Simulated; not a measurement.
# Zn2Ni2, r2SCAN: a self-consistent calculation at fixed positions

Program: an electronic-structure code (development build), plane waves with its own PAW datasets. The cell is strained, with displaced atoms. It was generated, and needn't be a real material.

## Input

Lengths are in Å, energies in eV and positions fractional. Keys for the starting density, mixing and convergence are left out.

```yaml
crystal:
  lattice:
    - [3.9829, -0.029548, 0.035161]
    - [-0.029548, 3.949557, -0.022582]
    - [0.029014, -0.018634, 3.26705]
  atoms:
    - { symbol: Zn, position: [0.95788, 0.491698, 0.531621] }
    - { symbol: Zn, position: [0.507337, 0.036097, 0.41873] }
    - { symbol: Ni, position: [0.517157, 0.58256, 0.949584] }
    - { symbol: Ni, position: [0.046464, 0.062053, 0.960635] }
kpoints:
  mp_grid: { grid: [5, 5, 6], shift: [0.5, 0.5, 0.5] }
magnetization:
  spin_polarized: false
scf:
  occupations: { method: fermi_dirac, width: 0.088 }
  lower_state_search: "off"
hamiltonian:
  pseudopotentials: { kind: paw }
  xc: r2scan
basis:
  ecutwfc: 500
```

## Result

- Free energy: -18342.0347 eV per cell, -4585.5087 eV per atom (its zero depends on the PAW datasets)
- Energy extrapolated to zero smearing: -18342.0208 eV per cell
- Valence electrons: 60
- k-points at the start of the run: 75
- Spin: not polarised

Electrons near each atom are the smooth valence density's integral over a sphere (radii in Å: Zn 1.40, Ni 1.38). The spheres may overlap, only waves up to 11 Å⁻¹ are summed, and the values aren't ionic charges.

| Atom | Electrons |
|---|---|
| Zn 1 | 11.60 |
| Zn 2 | 11.55 |
| Ni 3 | 17.72 |
| Ni 4 | 17.71 |

Long-wave Fourier components of the smooth valence density, as its integral over the cell times exp(-iG·r), in electrons:

| h k l | d, Å | Re | Im |
|---|---|---|---|
| 1 0 0 | 3.982 | -0.89 | 0.23 |
| 0 1 0 | 3.949 | 0.63 | -0.91 |
| 0 0 1 | 3.267 | 10.9 | 5.35 |
| 1 -1 0 | 2.825 | 9.31 | 3.40 |
| 1 1 0 | 2.784 | 5.32 | -16.4 |
| 1 0 1 | 2.548 | -0.54 | -0.21 |
| 0 1 -1 | 2.531 | 3.39 | 8.86 |
| 1 0 -1 | 2.504 | -0.99 | -8.64 |
| 0 1 1 | 2.503 | 0.35 | -2.52 |
| 1 -1 1 | 2.159 | 30.8 | 15.6 |
| 1 1 1 | 2.123 | 33.6 | -5.62 |
| 1 -1 -1 | 2.115 | 34.1 | -0.10 |
| 1 1 -1 | 2.114 | 23.5 | -19.1 |
| 2 0 0 | 1.991 | 30.7 | -5.39 |

This state isn't known to be the ground state.
